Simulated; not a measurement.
# Sr2Cd4Sb4, a composed functional: a self-consistent calculation at fixed positions

Program: an electronic-structure code (development build), plane waves with its own PAW datasets. The cell is a slab in vacuum. It was generated, and needn't be a real material.

## Input

Lengths are in Å, energies in eV and positions fractional. Keys for the starting density, mixing and convergence are left out.

```yaml
crystal:
  lattice:
    - [4.874369, 0.0, 0.0]
    - [2.559353, -3.942771, 0.0]
    - [0.0, 0.0, 30.11061851]
  atoms:
    - { symbol: Sr, position: [0.005912, 0.028826, 0.28229244] }
    - { symbol: Sr, position: [0.957368, 0.959882, 0.53399962] }
    - { symbol: Cd, position: [0.304083, 0.34056, 0.44150113] }
    - { symbol: Cd, position: [0.245822, 0.276222, 0.68870381] }
    - { symbol: Cd, position: [0.641259, 0.643242, 0.37557922] }
    - { symbol: Cd, position: [0.59171, 0.647417, 0.6240897] }
    - { symbol: Sb, position: [0.332357, 0.288545, 0.3408112] }
    - { symbol: Sb, position: [0.296325, 0.308845, 0.59207544] }
    - { symbol: Sb, position: [0.635897, 0.637686, 0.46772861] }
    - { symbol: Sb, position: [0.596225, 0.585598, 0.71770756] }
kpoints:
  mp_grid: { grid: [5, 5, 1], shift: [0.0, 0.0, 0.0] }
magnetization:
  spin_polarized: false
scf:
  occupations: { method: fermi_dirac }
  lower_state_search: "off"
hamiltonian:
  pseudopotentials: { kind: paw }
  xc: { exchange: r2scan, correlation: pbe }
efield:
  axis: 3
  dipole_correction: true
basis:
  ecutwfc: 500
```

## Result

- Free energy: -66179.0387 eV per cell, -6617.9039 eV per atom (its zero depends on the PAW datasets)
- Energy extrapolated to zero smearing: -66178.9725 eV per cell
- Valence electrons: 160
- k-points at the start of the run: 13
- Spin: not polarised

Electrons near each atom are the smooth valence density's integral over a sphere (radii in Å: Sr 1.40, Cd 1.40, Sb 1.40). The spheres may overlap, only waves up to 11 Å⁻¹ are summed, and the values aren't ionic charges.

| Atom | Electrons |
|---|---|
| Sr 1 | 7.99 |
| Sr 2 | 8.04 |
| Cd 3 | 18.71 |
| Cd 4 | 18.71 |
| Cd 5 | 18.74 |
| Cd 6 | 18.74 |
| Sb 7 | 13.27 |
| Sb 8 | 13.29 |
| Sb 9 | 13.28 |
| Sb 10 | 13.07 |

Long-wave Fourier components of the smooth valence density, as its integral over the cell times exp(-iG·r), in electrons:

| h k l | d, Å | Re | Im |
|---|---|---|---|
| 0 0 1 | 30.111 | -104 | 10.9 |
| 0 0 2 | 15.055 | 0.59 | -0.78 |
| 0 0 3 | 10.037 | 46.3 | -19.7 |
| 0 0 4 | 7.528 | -22.8 | 23.6 |
| 0 0 5 | 6.022 | -5.54 | -8.90 |
| 0 0 6 | 5.018 | 0.42 | 1.61 |
| 0 0 7 | 4.301 | 12.3 | -16.4 |
| 1 1 0 | 4.203 | -30.7 | -21.6 |
| 1 1 1 | 4.163 | 33.9 | 4.23 |
| 1 1 -1 | 4.163 | 11.6 | 15.8 |
| 1 0 0 | 4.088 | -41.1 | -14.1 |
| 1 0 1 | 4.051 | 33.3 | -1.04 |
| 1 0 -1 | 4.051 | 24.2 | 17.3 |
| 1 1 2 | 4.048 | -8.10 | 8.35 |

This state isn't known to be the ground state.
